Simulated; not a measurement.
# O7SrAl2B2, PBE: a self-consistent calculation at fixed positions

Program: an electronic-structure code (development build), plane waves with its own PAW datasets. The cell is strained, with displaced atoms. It was generated, and needn't be a real material.

## Input

Lengths are in Å, energies in eV and positions fractional. Keys for the starting density, mixing and convergence are left out.

```yaml
crystal:
  lattice:
    - [2.428682, 4.24672, -0.001096]
    - [-2.425604, 4.244943, -0.020354]
    - [0.030307, -2.8507, 8.037459]
  atoms:
    - { symbol: O, position: [0.480493, 0.509428, 0.494457] }
    - { symbol: O, position: [0.323255, 0.995055, 0.795346] }
    - { symbol: O, position: [0.507618, 0.300328, 0.807951] }
    - { symbol: O, position: [0.975654, 0.516789, 0.779874] }
    - { symbol: O, position: [0.480097, 0.059219, 0.221798] }
    - { symbol: O, position: [0.05147, 0.665955, 0.190157] }
    - { symbol: O, position: [0.662274, 0.470775, 0.198896] }
    - { symbol: Sr, position: [0.032828, 0.958219, 0.000992] }
    - { symbol: Al, position: [0.571515, 0.549858, 0.703968] }
    - { symbol: Al, position: [0.431088, 0.407899, 0.289594] }
    - { symbol: B, position: [0.740046, 0.740536, 0.188171] }
    - { symbol: B, position: [0.271381, 0.276459, 0.79031] }
kpoints:
  mp_grid: { grid: [4, 4, 3], shift: [0.0, 0.0, 0.0] }
magnetization:
  spin_polarized: false
scf:
  occupations: { method: fermi_dirac, width: 0.0237 }
  lower_state_search: "off"
hamiltonian:
  pseudopotentials: { kind: paw }
  xc: pbe
basis:
  ecutwfc: 420
```

## Result

- Free energy: -8915.8756 eV per cell, -742.9896 eV per atom (its zero depends on the PAW datasets)
- Energy extrapolated to zero smearing: -8915.8756 eV per cell
- Valence electrons: 64
- k-points at the start of the run: 26
- Spin: not polarised

Electrons near each atom are the smooth valence density's integral over a sphere (radii in Å: O 0.95, Sr 1.40, Al 1.40, B 1.15). The spheres may overlap, only waves up to 11 Å⁻¹ are summed, and the values aren't ionic charges.

| Atom | Electrons |
|---|---|
| O 1 | 5.88 |
| O 2 | 6.01 |
| O 3 | 6.12 |
| O 4 | 5.99 |
| O 5 | 6.00 |
| O 6 | 5.96 |
| O 7 | 5.81 |
| Sr 8 | 8.06 |
| Al 9 | 3.69 |
| Al 10 | 5.79 |
| B 11 | 4.44 |
| B 12 | 7.10 |

Long-wave Fourier components of the smooth valence density, as its integral over the cell times exp(-iG·r), in electrons:

| h k l | d, Å | Re | Im |
|---|---|---|---|
| 0 0 1 | 8.030 | 12.8 | -0.07 |
| 1 1 -1 | 4.185 | -5.07 | 4.37 |
| 1 0 0 | 4.155 | -6.83 | -3.52 |
| 0 1 0 | 4.143 | -6.08 | -0.98 |
| 0 0 2 | 4.015 | -19.0 | -0.34 |
| 1 1 0 | 3.998 | 1.35 | 3.52 |
| 0 1 -1 | 3.988 | 2.23 | 0.02 |
| 1 0 -1 | 3.974 | 2.36 | -2.03 |
| 1 1 -2 | 3.478 | 19.4 | 0.04 |
| 1 0 1 | 3.461 | 16.4 | 0.36 |
| 0 1 1 | 3.437 | 15.8 | 1.50 |
| 0 1 -2 | 3.186 | -2.26 | 1.68 |
| 1 1 1 | 3.178 | 0.89 | -1.61 |
| 1 0 -2 | 3.166 | 0.40 | 2.71 |

This state isn't known to be the ground state.
